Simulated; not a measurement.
# SbO6EuBa2, a composed functional: a self-consistent calculation at fixed positions

Program: an electronic-structure code (development build), plane waves with its own PAW datasets. The cell is a slab in vacuum. It was generated, and needn't be a real material.

## Input

Lengths are in Å, energies in eV and positions fractional. Keys for the starting density, mixing and convergence are left out.

```yaml
crystal:
  lattice:
    - [5.97291, 0.0, 0.0]
    - [3.506179, 4.946568, 0.0]
    - [0.0, 0.0, 20.73823936]
  atoms:
    - { symbol: Sb, position: [0.301032, 0.266258, 0.59012914] }
    - { symbol: O, position: [0.4747, 0.412467, 0.53162402] }
    - { symbol: O, position: [0.778784, 0.279863, 0.41601799] }
    - { symbol: O, position: [0.805283, 0.800776, 0.4122406] }
    - { symbol: O, position: [0.469542, 0.937355, 0.53677119] }
    - { symbol: O, position: [0.26919, 0.800462, 0.40987086] }
    - { symbol: O, position: [0.991814, 0.423966, 0.54008028] }
    - { symbol: Eu, position: [0.636567, 0.597973, 0.47435851] }
    - { symbol: Ba, position: [0.307873, 0.279185, 0.41400361] }
    - { symbol: Ba, position: [0.980828, 0.926842, 0.533991] }
kpoints:
  mp_grid: { grid: [4, 4, 1], shift: [0.0, 0.0, 0.0] }
magnetization:
  spin_polarized: false
scf:
  occupations: { method: fermi_dirac }
  lower_state_search: "off"
hamiltonian:
  pseudopotentials: { kind: paw }
  xc: { exchange: pbe, correlation: lyp }
efield:
  axis: 3
  dipole_correction: true
basis:
  ecutwfc: 420
```

## Result

- Free energy: -30536.0564 eV per cell, -3053.6056 eV per atom (its zero depends on the PAW datasets)
- Energy extrapolated to zero smearing: -30535.7564 eV per cell
- Valence electrons: 88
- k-points at the start of the run: 10
- Spin: not polarised

Electrons near each atom are the smooth valence density's integral over a sphere (radii in Å: Sb 1.40, O 0.95, Eu 1.40, Ba 1.40). The spheres may overlap, only waves up to 11 Å⁻¹ are summed, and the values aren't ionic charges.

| Atom | Electrons |
|---|---|
| Sb 1 | 13.64 |
| O 2 | 5.69 |
| O 3 | 5.52 |
| O 4 | 5.45 |
| O 5 | 5.73 |
| O 6 | 5.43 |
| O 7 | 5.80 |
| Eu 8 | 15.25 |
| Ba 9 | 7.33 |
| Ba 10 | 7.36 |

Long-wave Fourier components of the smooth valence density, as its integral over the cell times exp(-iG·r), in electrons:

| h k l | d, Å | Re | Im |
|---|---|---|---|
| 0 0 1 | 20.738 | -79.6 | -3.14 |
| 0 0 2 | 10.369 | 57.5 | 4.65 |
| 0 0 3 | 6.913 | -29.4 | -3.52 |
| 1 1 0 | 5.345 | -9.18 | -4.66 |
| 0 0 4 | 5.185 | 4.14 | -0.15 |
| 1 1 1 | 5.176 | 3.78 | -1.07 |
| 1 1 -1 | 5.176 | 11.0 | 12.3 |
| 0 1 0 | 4.947 | -9.58 | -5.58 |
| 1 0 0 | 4.873 | -11.5 | -2.66 |
| 0 1 1 | 4.812 | 16.9 | 4.21 |
| 0 1 -1 | 4.812 | 1.98 | 3.35 |
| 1 1 2 | 4.751 | 3.65 | 3.26 |
| 1 1 -2 | 4.751 | -9.25 | -19.1 |
| 1 0 1 | 4.744 | 18.1 | 0.43 |

This state isn't known to be the ground state.
